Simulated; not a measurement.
# SnAg2Li, r2SCAN: a self-consistent calculation at fixed positions

Program: an electronic-structure code (development build), plane waves with its own PAW datasets. The cell is a known structure type with other elements put in, then strained and with its atoms displaced. It was generated, and needn't be a real material.

## Input

Lengths are in Å, energies in eV and positions fractional. Keys for the starting density, mixing and convergence are left out.

```yaml
crystal:
  lattice:
    - [-0.03655, 3.259742, 3.292782]
    - [3.485507, -0.119059, 3.375291]
    - [3.381376, 3.23812, -0.014928]
  atoms:
    - { symbol: Sn, position: [0.958813, 0.004026, 0.036174] }
    - { symbol: Ag, position: [0.306067, 0.169301, 0.259995] }
    - { symbol: Ag, position: [0.673977, 0.748445, 0.791544] }
    - { symbol: Li, position: [0.544188, 0.47445, 0.536957] }
kpoints:
  mp_grid: { grid: [5, 5, 5], shift: [0.5, 0.5, 0.0] }
magnetization:
  spin_polarized: false
scf:
  occupations: { method: fermi_dirac }
  lower_state_search: "off"
hamiltonian:
  pseudopotentials: { kind: paw }
  xc: r2scan
basis:
  ecutwfc: 500
```

## Result

- Free energy: -21451.9912 eV per cell, -5362.9978 eV per atom (its zero depends on the PAW datasets)
- Energy extrapolated to zero smearing: -21451.9711 eV per cell
- Valence electrons: 55
- k-points at the start of the run: 63
- Spin: not polarised

Electrons near each atom are the smooth valence density's integral over a sphere (radii in Å: Sn 1.40, Ag 1.40, Li 1.40). The spheres may overlap, only waves up to 11 Å⁻¹ are summed, and the values aren't ionic charges.

| Atom | Electrons |
|---|---|
| Sn 1 | 12.33 |
| Ag 2 | 18.14 |
| Ag 3 | 18.09 |
| Li 4 | 2.68 |

Long-wave Fourier components of the smooth valence density, as the integral over the cell of the density times exp(-iG·r), in electrons:

| h k l | d, Å | Re | Im |
|---|---|---|---|
| 0 1 0 | 4.004 | 15.0 | 1.30 |
| 1 0 0 | 3.874 | -4.36 | 2.37 |
| 0 0 1 | 3.845 | 10.4 | -2.18 |
| 1 1 1 | 3.818 | 9.75 | 1.11 |
| 0 1 1 | 3.449 | -15.1 | -4.96 |
| 1 1 0 | 3.340 | -14.8 | -6.64 |
| 1 0 1 | 3.305 | -15.0 | 1.85 |
| 1 -1 0 | 2.437 | 24.1 | -2.09 |
| 1 2 1 | 2.422 | 27.0 | 7.95 |
| 0 1 -1 | 2.384 | 26.4 | 10.2 |
| 1 0 -1 | 2.377 | 24.7 | 6.88 |
| 1 1 2 | 2.339 | 27.7 | -2.30 |
| 2 1 1 | 2.316 | 24.5 | 4.57 |
| 0 2 1 | 2.107 | -5.61 | -5.19 |

This state isn't known to be the ground state.
